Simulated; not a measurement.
# Rb4Ga4H8, r2SCAN: a self-consistent calculation at fixed positions

Program: an electronic-structure code (development build), plane waves with its own PAW datasets. The cell is strained, with displaced atoms. It was generated, and needn't be a real material.

## Input

Lengths are in Å, energies in eV and positions fractional. Keys for the starting density, mixing and convergence are left out.

```yaml
crystal:
  lattice:
    - [7.478255, 0.080942, -0.117258]
    - [0.048692, 4.582107, 0.031841]
    - [-0.150185, 0.067794, 9.954844]
  atoms:
    - { symbol: Rb, position: [0.398121, 0.251933, 0.182447] }
    - { symbol: Rb, position: [0.124258, 0.746837, 0.672015] }
    - { symbol: Rb, position: [0.894965, 0.23027, 0.324876] }
    - { symbol: Rb, position: [0.596848, 0.713463, 0.83807] }
    - { symbol: Ga, position: [0.414268, 0.201233, 0.541421] }
    - { symbol: Ga, position: [0.078574, 0.740242, 0.049139] }
    - { symbol: Ga, position: [0.907694, 0.228215, 0.950152] }
    - { symbol: Ga, position: [0.606568, 0.738489, 0.493656] }
    - { symbol: H, position: [0.240946, 0.251861, 0.469152] }
    - { symbol: H, position: [0.269546, 0.778285, 0.97777] }
    - { symbol: H, position: [0.720396, 0.24523, 0.012717] }
    - { symbol: H, position: [0.783457, 0.785026, 0.524014] }
    - { symbol: H, position: [0.089035, 0.736185, 0.202346] }
    - { symbol: H, position: [0.39858, 0.285191, 0.689643] }
    - { symbol: H, position: [0.563186, 0.746558, 0.285619] }
    - { symbol: H, position: [0.87866, 0.247395, 0.802088] }
kpoints:
  mp_grid: { grid: [3, 4, 2], shift: [0.0, 0.5, 0.0] }
magnetization:
  spin_polarized: false
scf:
  occupations: { method: gaussian, width: 0.2317 }
  lower_state_search: "off"
hamiltonian:
  pseudopotentials: { kind: paw }
  xc: r2scan
basis:
  ecutwfc: 500
```

## Result

- Free energy: -28402.7867 eV per cell, -1775.1742 eV per atom (its zero depends on the PAW datasets)
- Energy extrapolated to zero smearing: -28402.7867 eV per cell
- Valence electrons: 96
- k-points at the start of the run: 12
- Spin: not polarised

Electrons near each atom are the smooth valence density's integral over a sphere (radii in Å: Rb 1.40, Ga 1.40, H 0.66). The spheres may overlap, only waves up to 11 Å⁻¹ are summed, and the values aren't ionic charges.

| Atom | Electrons |
|---|---|
| Rb 1 | 7.46 |
| Rb 2 | 7.46 |
| Rb 3 | 7.46 |
| Rb 4 | 7.45 |
| Ga 5 | 12.42 |
| Ga 6 | 12.25 |
| Ga 7 | 12.38 |
| Ga 8 | 12.23 |
| H 9 | 0.74 |
| H 10 | 0.67 |
| H 11 | 0.70 |
| H 12 | 0.80 |
| H 13 | 0.71 |
| H 14 | 0.71 |
| H 15 | 0.59 |
| H 16 | 0.72 |

Long-wave Fourier components of the smooth valence density, as its integral over the cell times exp(-iG·r), in electrons:

| h k l | d, Å | Re | Im |
|---|---|---|---|
| 0 0 1 | 9.950 | -0.52 | 2.13 |
| 1 0 0 | 7.474 | -0.31 | 1.27 |
| 1 0 -1 | 6.067 | 29.7 | 2.89 |
| 1 0 1 | 5.889 | 27.3 | -2.21 |
| 0 0 2 | 4.975 | 25.3 | -3.83 |
| 0 1 0 | 4.581 | 2.55 | 0.41 |
| 1 0 -2 | 4.202 | 20.5 | 0.16 |
| 0 1 1 | 4.184 | -10.3 | -0.45 |
| 0 1 -1 | 4.139 | 5.27 | 0.19 |
| 1 0 2 | 4.084 | -22.2 | 6.64 |
| 1 1 0 | 3.944 | 0.38 | -0.31 |
| 1 -1 0 | 3.868 | 0.05 | -1.57 |
| 2 0 0 | 3.737 | 19.6 | 0.29 |
| 1 1 -1 | 3.672 | 16.9 | 1.59 |

This state isn't known to be the ground state.
